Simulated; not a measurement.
# PdCl2, a composed functional: a self-consistent calculation at fixed positions

Program: an electronic-structure code (development build), plane waves with its own PAW datasets. The cell is a known structure type with other elements put in, at an estimated volume. It was generated, and needn't be a real material.

## Input

Lengths are in Å, energies in eV and positions fractional. Keys for the starting density, mixing and convergence are left out.

```yaml
crystal:
  lattice:
    - [1.02790979, -3.42295393, 0.0]
    - [0.0, 1.8658139, -3.04827664]
    - [6.21319211, 0.0, 0.0]
  atoms:
    - { symbol: Pd, position: [0.0, 0.0, 0.0] }
    - { symbol: Cl, position: [0.5, 0.75, 0.75] }
    - { symbol: Cl, position: [0.5, 0.25, 0.25] }
kpoints:
  mp_grid: { grid: [6, 6, 3], shift: [0.5, 0.0, 0.0] }
magnetization:
  spin_polarized: false
scf:
  occupations: { method: fermi_dirac }
  lower_state_search: "off"
hamiltonian:
  pseudopotentials: { kind: paw }
  xc:
    exchange: { pbe: { weight: 1.0, kappa: 1.286, mu: 0.2711 } }
    correlation: { pbe: { weight: 1.0, beta: 0.035 } }
basis:
  ecutwfc: 420
```

## Result

- Free energy: -9233.1081 eV per cell, -3077.7027 eV per atom (its zero depends on the PAW datasets)
- Energy extrapolated to zero smearing: -9233.0081 eV per cell
- Valence electrons: 32
- k-points at the start of the run: 33
- Spin: not polarised

Electrons near each atom are the smooth valence density's integral over a sphere (radii in Å: Pd 1.40, Cl 1.28). The spheres may overlap, only waves up to 11 Å⁻¹ are summed, and the values aren't ionic charges.

| Atom | Electrons |
|---|---|
| Pd 1 | 17.09 |
| Cl 2 | 6.20 |
| Cl 3 | 6.20 |

Long-wave Fourier components of the smooth valence density, as its integral over the cell times exp(-iG·r), in electrons:

| h k l | d, Å | Re | Im |
|---|---|---|---|
| 0 0 1 | 5.861 | 15.8 | 0.00 |
| 0 1 0 | 3.048 | 11.7 | 0.00 |
| 1 0 1 | 3.048 | 11.7 | 0.00 |
| 1 -1 0 | 3.048 | 11.7 | 0.00 |
| 0 0 2 | 2.930 | 4.68 | 0.00 |
| 0 1 1 | 2.920 | 4.67 | 0.00 |
| 1 0 0 | 2.920 | 4.66 | 0.00 |
| 1 -1 1 | 2.920 | 4.67 | 0.00 |
| 0 1 -1 | 2.531 | 15.2 | 0.00 |
| 1 0 2 | 2.531 | 15.2 | 0.00 |
| 1 -1 -1 | 2.531 | 15.2 | 0.00 |
| 0 1 2 | 2.323 | 9.06 | 0.00 |
| 1 0 -1 | 2.323 | 9.06 | 0.00 |
| 1 -1 2 | 2.323 | 9.06 | 0.00 |

This state isn't known to be the ground state.
